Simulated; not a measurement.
# Ta2O5, PBE0: a self-consistent calculation at fixed positions

Program: an electronic-structure code (development build), plane waves with its own PAW datasets. The cell is strained, with displaced atoms. It was generated, and needn't be a real material.

## Input

Lengths are in Å, energies in eV and positions fractional. Keys for the starting density, mixing and convergence are left out.

```yaml
crystal:
  lattice:
    - [2.6073338, 2.28921105, 0.11005167]
    - [2.57552427, -2.25384021, -0.00054727]
    - [1.69687244, -0.11849893, -5.389063]
  atoms:
    - { symbol: Ta, position: [0.19989145, 0.22136069, 0.74173549] }
    - { symbol: Ta, position: [0.76279949, 0.79116626, 0.24890706] }
    - { symbol: O, position: [0.35762308, 0.02953487, 0.06046329] }
    - { symbol: O, position: [0.96119086, 0.63524199, 0.9334964] }
    - { symbol: O, position: [0.7547344, 0.38537361, 0.6857291] }
    - { symbol: O, position: [0.62465133, 0.23480097, 0.33266035] }
    - { symbol: O, position: [0.20665221, 0.82313481, 0.49843265] }
kpoints:
  mp_grid: { grid: [4, 4, 2], shift: [0, 0, 0] }
magnetization:
  spin_polarized: false
scf:
  occupations: { method: cold, width: 0.0421 }
hamiltonian:
  pseudopotentials: { kind: paw }
  xc: pbe0
basis:
  ecutwfc: 420
```

## Result

The hybrid ran on the mesh above. Its free energy and density were then corrected to a 5×5×4 mesh, by adding the change that a PBE run showed between the two meshes.

- Free energy: -22697.5328 eV per cell, -3242.5047 eV per atom (its zero depends on the PAW datasets)
- Valence electrons: 56
- k-points at the start of the run: 20
- Spin: not polarised

Electrons near each atom are the smooth valence density's integral over a sphere (radii in Å: Ta 1.40, O 0.95). The spheres may overlap, only waves up to 11 Å⁻¹ are summed, and the values aren't ionic charges.

| Atom | Electrons |
|---|---|
| Ta 1 | 12.65 |
| Ta 2 | 12.50 |
| O 3 | 5.98 |
| O 4 | 5.93 |
| O 5 | 6.18 |
| O 6 | 6.15 |
| O 7 | 5.87 |

Long-wave Fourier components of the smooth valence density, as its integral over the cell times exp(-iG·r), in electrons:

| h k l | d, Å | Re | Im |
|---|---|---|---|
| 0 0 1 | 5.419 | -0.66 | 0.43 |
| 1 0 0 | 3.400 | 2.52 | 1.33 |
| 0 1 0 | 3.308 | 3.61 | -1.04 |
| 0 1 1 | 3.152 | 10.6 | -4.98 |
| 1 0 1 | 3.106 | 11.3 | 6.48 |
| 0 0 2 | 2.709 | -6.22 | 0.20 |
| 1 0 -1 | 2.697 | -6.58 | -7.65 |
| 0 1 -1 | 2.581 | -7.48 | 8.09 |
| 1 1 1 | 2.548 | -4.20 | 0.45 |
| 1 1 0 | 2.487 | -6.50 | -1.78 |
| 0 1 2 | 2.370 | 0.73 | 6.65 |
| 1 0 2 | 2.301 | -1.38 | -7.55 |
| 1 -1 0 | 2.269 | -2.68 | -12.4 |
| 1 1 2 | 2.159 | -3.08 | 0.64 |

This state isn't known to be the ground state.
